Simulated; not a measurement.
# AgNMn3, PBE0: a self-consistent calculation at fixed positions

Program: an electronic-structure code (development build), plane waves with its own PAW datasets. The cell is strained, with displaced atoms. It was generated, and needn't be a real material.

## Input

Lengths are in Å, energies in eV and positions fractional. Keys for the starting density, mixing and convergence are left out.

```yaml
crystal:
  lattice:
    - [4.014838, 0.033159, -0.020452]
    - [0.033159, 4.01845, 0.002782]
    - [-0.020452, 0.002782, 4.001164]
  atoms:
    - { symbol: Ag, position: [0.989833, 0.996327, 0.978967] }
    - { symbol: "N", position: [0.511778, 0.480751, 0.465574] }
    - { symbol: Mn, position: [0.008282, 0.536165, 0.469368], spin: 4.5 }
    - { symbol: Mn, position: [0.492285, 0.954823, 0.509815], spin: -4.5 }
    - { symbol: Mn, position: [0.522651, 0.484586, 0.041315], spin: 4.5 }
kpoints:
  mp_grid: { grid: [3, 3, 3], shift: [0, 0, 0] }
magnetization:
  spin_polarized: true
scf:
  occupations: { method: gaussian, width: 0.0274 }
hamiltonian:
  pseudopotentials: { kind: paw }
  xc: pbe0
basis:
  ecutwfc: 420
```

## Result

The hybrid ran on the mesh above. Its free energy and density were then corrected to a 5×5×5 mesh, by adding the change that a PBE run showed between the two meshes.

- Free energy: -19671.6176 eV per cell, -3934.3235 eV per atom (its zero depends on the PAW datasets)
- Valence electrons: 69
- k-points at the start of the run: 14
- Spin: collinear
- Total spin moment of the cell: about 4.2 μB

Electrons near each atom are the smooth valence density's integral over a sphere (radii in Å: Ag 1.40, N 1.02, Mn 1.40). The spheres may overlap, only waves up to 11 Å⁻¹ are summed, and the values aren't ionic charges. The spin moments are the program's own, from other spheres that don't overlap.

| Atom | Electrons | Spin moment, μB |
|---|---|---|
| Ag 1 | 18.33 | 0.03 |
| N 2 | 5.28 | -0.04 |
| Mn 3 | 14.60 | 3.62 |
| Mn 4 | 14.67 | -3.40 |
| Mn 5 | 15.04 | 3.07 |

Long-wave Fourier components of the smooth valence density, as its integral over the cell times exp(-iG·r), in electrons:

| h k l | d, Å | Re | Im |
|---|---|---|---|
| 0 1 0 | 4.018 | -1.01 | 4.79 |
| 1 0 0 | 4.014 | -0.91 | 1.76 |
| 0 0 1 | 4.001 | -1.16 | -3.53 |
| 1 1 0 | 2.864 | 6.33 | 0.25 |
| 1 0 -1 | 2.848 | 5.54 | 0.54 |
| 0 1 1 | 2.837 | 5.39 | 2.05 |
| 0 1 -1 | 2.833 | 5.62 | -12.6 |
| 1 0 1 | 2.819 | 5.95 | 5.23 |
| 1 -1 0 | 2.817 | 5.40 | -1.89 |
| 1 1 -1 | 2.336 | 31.5 | 1.25 |
| 1 1 1 | 2.322 | 32.2 | 0.44 |
| 1 -1 -1 | 2.312 | 33.0 | -1.29 |
| 1 -1 1 | 2.294 | 30.6 | -1.89 |
| 0 2 0 | 2.009 | 31.0 | 3.10 |

This state isn't known to be the ground state.
